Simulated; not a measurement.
# K4Hg2O4, r2SCAN: a self-consistent calculation at fixed positions

Program: an electronic-structure code (development build), plane waves with its own PAW datasets. The cell is disordered. It was generated, and needn't be a real material.

## Input

Lengths are in Å, energies in eV and positions fractional. Keys for the starting density, mixing and convergence are left out.

```yaml
crystal:
  lattice:
    - [6.547053, -1.539756, -0.33794]
    - [-0.381353, 5.227813, -0.552306]
    - [-1.356461, 0.061115, 7.145293]
  atoms:
    - { symbol: K, position: [0.499662, 0.147221, 0.006495] }
    - { symbol: K, position: [0.223236, 0.947516, 0.432056] }
    - { symbol: K, position: [0.150761, 0.458563, 0.740509] }
    - { symbol: K, position: [0.699696, 0.684976, 0.732976] }
    - { symbol: Hg, position: [0.705525, 0.210825, 0.445494] }
    - { symbol: Hg, position: [0.725177, 0.737265, 0.304061] }
    - { symbol: O, position: [0.197145, 0.467455, 0.246336] }
    - { symbol: O, position: [0.453788, 0.413864, 0.354088] }
    - { symbol: O, position: [0.013523, 0.716862, 0.055099] }
    - { symbol: O, position: [0.967132, 0.340208, 0.029987] }
kpoints:
  mp_grid: { grid: [3, 4, 3], shift: [0.5, 0.5, 0.0] }
magnetization:
  spin_polarized: false
scf:
  occupations: { method: fermi_dirac }
  lower_state_search: "off"
hamiltonian:
  pseudopotentials: { kind: paw }
  xc: r2scan
basis:
  ecutwfc: 500
```

## Result

- Free energy: -36089.5380 eV per cell, -3608.9538 eV per atom (its zero depends on the PAW datasets)
- Energy extrapolated to zero smearing: -36089.4575 eV per cell
- Valence electrons: 100
- k-points at the start of the run: 18
- Spin: not polarised

Electrons near each atom are the smooth valence density's integral over a sphere (radii in Å: K 1.40, Hg 1.40, O 0.95). The spheres may overlap, only waves up to 11 Å⁻¹ are summed, and the values aren't ionic charges.

| Atom | Electrons |
|---|---|
| K 1 | 7.83 |
| K 2 | 7.88 |
| K 3 | 7.85 |
| K 4 | 7.87 |
| Hg 5 | 18.70 |
| Hg 6 | 18.67 |
| O 7 | 5.31 |
| O 8 | 5.52 |
| O 9 | 5.33 |
| O 10 | 5.31 |

Long-wave Fourier components of the smooth valence density, as the integral over the cell of the density times exp(-iG·r), in electrons:

| h k l | d, Å | Re | Im |
|---|---|---|---|
| 0 0 1 | 6.982 | -16.1 | -25.0 |
| 1 0 0 | 6.204 | -3.95 | 22.0 |
| 1 0 -1 | 5.417 | 0.18 | -18.9 |
| 0 1 0 | 4.976 | -10.0 | -1.43 |
| 1 -1 0 | 4.683 | -1.57 | -2.99 |
| 0 1 -1 | 4.399 | -9.28 | 5.94 |
| 1 0 1 | 4.120 | 20.1 | -7.49 |
| 1 -1 -1 | 3.987 | 1.90 | 7.11 |
| 1 -1 1 | 3.799 | -5.84 | -6.60 |
| 0 1 1 | 3.777 | -1.36 | 1.99 |
| 0 0 2 | 3.491 | 0.55 | 19.3 |
| 1 0 -2 | 3.467 | 10.8 | 12.4 |
| 1 1 -1 | 3.410 | -21.3 | 2.17 |
| 1 1 0 | 3.388 | -11.9 | 11.1 |

This state isn't known to be the ground state.
